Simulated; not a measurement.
# Co2F6Rb2, r2SCAN +U: a self-consistent calculation at fixed positions

Program: an electronic-structure code (development build), plane waves with its own PAW datasets. The cell is a known structure type with other elements put in, at an estimated volume. It was generated, and needn't be a real material.

## Input

Lengths are in Å, energies in eV and positions fractional. Keys for the starting density, mixing and convergence are left out.

```yaml
crystal:
  lattice:
    - [4.18338624, 0.0, 0.0]
    - [0.0, 4.18338624, 0.0]
    - [0.0, 0.0, 8.36677247]
  symmetry: { detect: false, time_reversal: true }
  atoms:
    - { symbol: Co, position: [0.0, 0.0, 0.0], spin: 3.0 }
    - { symbol: Co, position: [0.0, 0.0, 0.5], spin: -3.0 }
    - { symbol: F, position: [0.5, 0.0, 0.0] }
    - { symbol: F, position: [0.5, 0.0, 0.5] }
    - { symbol: F, position: [0.0, 0.5, 0.0] }
    - { symbol: F, position: [0.0, 0.5, 0.5] }
    - { symbol: F, position: [0.0, 0.0, 0.25] }
    - { symbol: F, position: [0.0, 0.0, 0.75] }
    - { symbol: Rb, position: [0.5, 0.5, 0.25] }
    - { symbol: Rb, position: [0.5, 0.5, 0.75] }
kpoints:
  mp_grid: { grid: [4, 4, 2], shift: [0.5, 0.5, 0.5] }
magnetization:
  spin_polarized: true
scf:
  occupations: { method: fermi_dirac }
  lower_state_search: "off"
hamiltonian:
  pseudopotentials: { kind: paw }
  xc: r2scan
  hubbard:
    projectors: all-electron-ortho-atomic
    sites: [{ l: d, u_eff: 6.57, site: 0 }, { l: d, u_eff: 6.57, site: 1 }]
basis:
  ecutwfc: 500
```

## Result

- Free energy: -21684.9808 eV per cell, -2168.4981 eV per atom (its zero depends on the PAW datasets)
- Energy extrapolated to zero smearing: -21684.9808 eV per cell
- Valence electrons: 94
- k-points at the start of the run: 16
- Spin: collinear
- Total spin moment of the cell: about 0.0 μB

Electrons near each atom are the smooth valence density's integral over a sphere (radii in Å: Co 1.39, F 0.96, Rb 1.40). The spheres may overlap, only waves up to 11 Å⁻¹ are summed, and the values aren't ionic charges. The spin moments are the program's own, from other spheres that don't overlap.

| Atom | Electrons | Spin moment, μB |
|---|---|---|
| Co 1 | 16.10 | 2.71 |
| Co 2 | 16.10 | -2.71 |
| F 3 | 6.75 | 0.03 |
| F 4 | 6.75 | -0.03 |
| F 5 | 6.75 | 0.03 |
| F 6 | 6.75 | -0.03 |
| F 7 | 6.75 | 0.00 |
| F 8 | 6.75 | 0.00 |
| Rb 9 | 7.42 | 0.00 |
| Rb 10 | 7.42 | 0.00 |

Long-wave Fourier components of the smooth valence density, as its integral over the cell times exp(-iG·r), in electrons:

| h k l | d, Å | Re | Im |
|---|---|---|---|
| 0 1 0 | 4.183 | 29.0 | 0.00 |
| 1 0 0 | 4.183 | 29.0 | 0.00 |
| 0 0 2 | 4.183 | 29.0 | 0.00 |
| 1 0 1 | 3.742 | -0.02 | 0.00 |
| 1 0 -1 | 3.742 | 0.02 | 0.00 |
| 1 1 0 | 2.958 | 21.7 | 0.00 |
| 1 -1 0 | 2.958 | 21.7 | 0.00 |
| 0 1 2 | 2.958 | 21.7 | 0.00 |
| 0 1 -2 | 2.958 | 21.8 | 0.00 |
| 1 0 2 | 2.958 | 21.7 | 0.00 |
| 1 0 -2 | 2.958 | 21.7 | 0.00 |
| 1 1 1 | 2.789 | 0.03 | 0.00 |
| 1 1 -1 | 2.789 | 0.04 | 0.00 |
| 1 -1 1 | 2.789 | -0.04 | 0.00 |

This state isn't known to be the ground state.
